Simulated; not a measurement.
# C2PO2SiNH6, r2SCAN: a self-consistent calculation at fixed positions

Program: an electronic-structure code (development build), plane waves with its own PAW datasets. The system is an isolated atom, molecule or cluster in a periodic box.

## Input

Lengths are in Å, energies in eV and positions fractional. Keys for the starting density, mixing and convergence are left out.

```yaml
crystal:
  lattice:
    - [11.535289, 0.0, 0.0]
    - [0.0, 14.050055, 0.0]
    - [0.0, 0.0, 13.184448]
  atoms:
    - { symbol: C, position: [0.46758945, 0.462508876, 0.497658344] }
    - { symbol: P, position: [0.425214316, 0.342790435, 0.513018721] }
    - { symbol: C, position: [0.453129948, 0.518558771, 0.415319057] }
    - { symbol: O, position: [0.433928737, 0.567415916, 0.32562953] }
    - { symbol: O, position: [0.560061364, 0.305567887, 0.564642083] }
    - { symbol: Si, position: [0.546909347, 0.52664877, 0.611466436] }
    - { symbol: "N", position: [0.627816376, 0.63420666, 0.563392639] }
    - { symbol: H, position: [0.372183624, 0.357377586, 0.601201038] }
    - { symbol: H, position: [0.612446262, 0.324044707, 0.518727467] }
    - { symbol: H, position: [0.449487581, 0.563795796, 0.67437047] }
    - { symbol: H, position: [0.619813885, 0.463432629, 0.655691833] }
    - { symbol: H, position: [0.585800526, 0.694432113, 0.5900951] }
    - { symbol: H, position: [0.606841658, 0.639042165, 0.477424923] }
kpoints:
  mp_grid: { grid: [1, 1, 1], shift: [0.0, 0.0, 0.0] }
magnetization:
  spin_polarized: false
scf:
  occupations: { method: gaussian, width: 0.157 }
  lower_state_search: "off"
hamiltonian:
  pseudopotentials: { kind: paw }
  xc: r2scan
basis:
  ecutwfc: 500
```

## Result

- Free energy: -3514.9301 eV per cell, -270.3792 eV per atom (its zero depends on the PAW datasets)
- Energy extrapolated to zero smearing: -3514.9301 eV per cell
- Valence electrons: 40
- k-points at the start of the run: 1
- Spin: not polarised

Electrons near each atom are the smooth valence density's integral over a sphere (radii in Å: C 1.06, P 1.39, O 0.95, Si 1.40, N 1.02, H 0.66). The spheres may overlap, only waves up to 11 Å⁻¹ are summed, and the values aren't ionic charges.

| Atom | Electrons |
|---|---|
| C 1 | 4.43 |
| P 2 | 5.47 |
| C 3 | 4.26 |
| O 4 | 5.61 |
| O 5 | 5.95 |
| Si 6 | 4.15 |
| N 7 | 5.15 |
| H 8 | 0.84 |
| H 9 | 1.27 |
| H 10 | 0.73 |
| H 11 | 0.81 |
| H 12 | 0.93 |
| H 13 | 0.74 |

Long-wave Fourier components of the smooth valence density, as its integral over the cell times exp(-iG·r), in electrons:

| h k l | d, Å | Re | Im |
|---|---|---|---|
| 0 1 0 | 14.050 | -28.5 | -3.01 |
| 0 0 1 | 13.184 | -31.9 | 2.41 |
| 1 0 0 | 11.535 | -33.8 | 1.74 |
| 0 1 1 | 9.614 | 24.9 | 4.52 |
| 0 1 -1 | 9.614 | 18.7 | 4.06 |
| 1 1 0 | 8.915 | 22.2 | 3.63 |
| 1 -1 0 | 8.915 | 26.4 | -3.00 |
| 1 0 1 | 8.681 | 21.3 | -3.80 |
| 1 0 -1 | 8.681 | 32.4 | -1.07 |
| 1 1 1 | 7.385 | -14.9 | -6.20 |
| 1 1 -1 | 7.385 | -17.3 | -1.67 |
| 1 -1 1 | 7.385 | -13.8 | 5.62 |
| 1 -1 -1 | 7.385 | -28.3 | 4.19 |
| 0 2 0 | 7.025 | 6.70 | -2.06 |

This state isn't known to be the ground state.
